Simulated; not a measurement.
# Se4Tl2Fe2, HSE06: a self-consistent calculation at fixed positions

Program: an electronic-structure code (development build), plane waves with its own PAW datasets. The cell matches entry 1524708 of the Crystallography Open Database, at 1.016 times its volume per atom.

## Input

Lengths are in Å, energies in eV and positions fractional. Keys for the starting density, mixing and convergence are left out.

```yaml
crystal:
  lattice:
    - [0.0, 5.519493, 0.0]
    - [6.018661, -2.759747, 0.0]
    - [3.37427, 0.0, -6.302236]
  atoms:
    - { symbol: Se, position: [0.5357, 0.0714, 0.7101] }
    - { symbol: Se, position: [0.4643, 0.9286, 0.2899] }
    - { symbol: Tl, position: [0.1752, 0.3504, 0.3686] }
    - { symbol: Tl, position: [0.8248, 0.6496, 0.6314] }
    - { symbol: Fe, position: [0.2493, 0.0, 0.0] }
    - { symbol: Fe, position: [0.7507, 0.0, 0.0] }
    - { symbol: Se, position: [0.1783, 0.3566, 0.9093] }
    - { symbol: Se, position: [0.8217, 0.6434, 0.0907] }
kpoints:
  mp_grid: { grid: [2, 2, 2], shift: [0, 0, 0] }
magnetization:
  spin_polarized: false
scf:
  occupations: { method: gaussian, width: 0.1624 }
hamiltonian:
  pseudopotentials: { kind: paw }
  xc: hse06
basis:
  ecutwfc: 420
```

## Result

The hybrid ran on the mesh above. Its free energy and density were then corrected to a 4×4×3 mesh, by adding the change that a PBE run showed between the two meshes.

- Free energy: -53733.9899 eV per cell, -6716.7487 eV per atom (its zero depends on the PAW datasets)
- Valence electrons: 122
- k-points at the start of the run: 6
- Spin: not polarised

Electrons near each atom are the smooth valence density's integral over a sphere (radii in Å: Se 1.40, Tl 1.40, Fe 1.40). The spheres may overlap, only waves up to 11 Å⁻¹ are summed, and the values aren't ionic charges.

| Atom | Electrons |
|---|---|
| Se 1 | 15.01 |
| Se 2 | 15.01 |
| Tl 3 | 11.12 |
| Tl 4 | 11.12 |
| Fe 5 | 15.77 |
| Fe 6 | 15.77 |
| Se 7 | 15.02 |
| Se 8 | 15.02 |

Long-wave Fourier components of the smooth valence density, as its integral over the cell times exp(-iG·r), in electrons:

| h k l | d, Å | Re | Im |
|---|---|---|---|
| 0 0 1 | 6.302 | 31.6 | 0.00 |
| 0 1 1 | 5.550 | 27.3 | 0.00 |
| 0 1 0 | 5.306 | 24.0 | 0.00 |
| 1 -1 0 | 4.897 | -5.57 | 0.00 |
| 1 0 0 | 4.897 | -5.57 | 0.00 |
| 1 0 1 | 4.353 | 5.30 | 0.00 |
| 1 -1 -1 | 4.353 | 5.30 | 0.00 |
| 0 1 2 | 3.541 | 25.3 | 0.00 |
| 1 -1 1 | 3.514 | 13.7 | 0.00 |
| 1 0 -1 | 3.514 | 13.7 | 0.00 |
| 0 1 -1 | 3.353 | 2.57 | 0.00 |
| 1 -2 -1 | 3.235 | -18.9 | 0.00 |
| 1 1 1 | 3.235 | -18.9 | 0.00 |
| 0 0 2 | 3.151 | 11.8 | 0.00 |

This state isn't known to be the ground state.
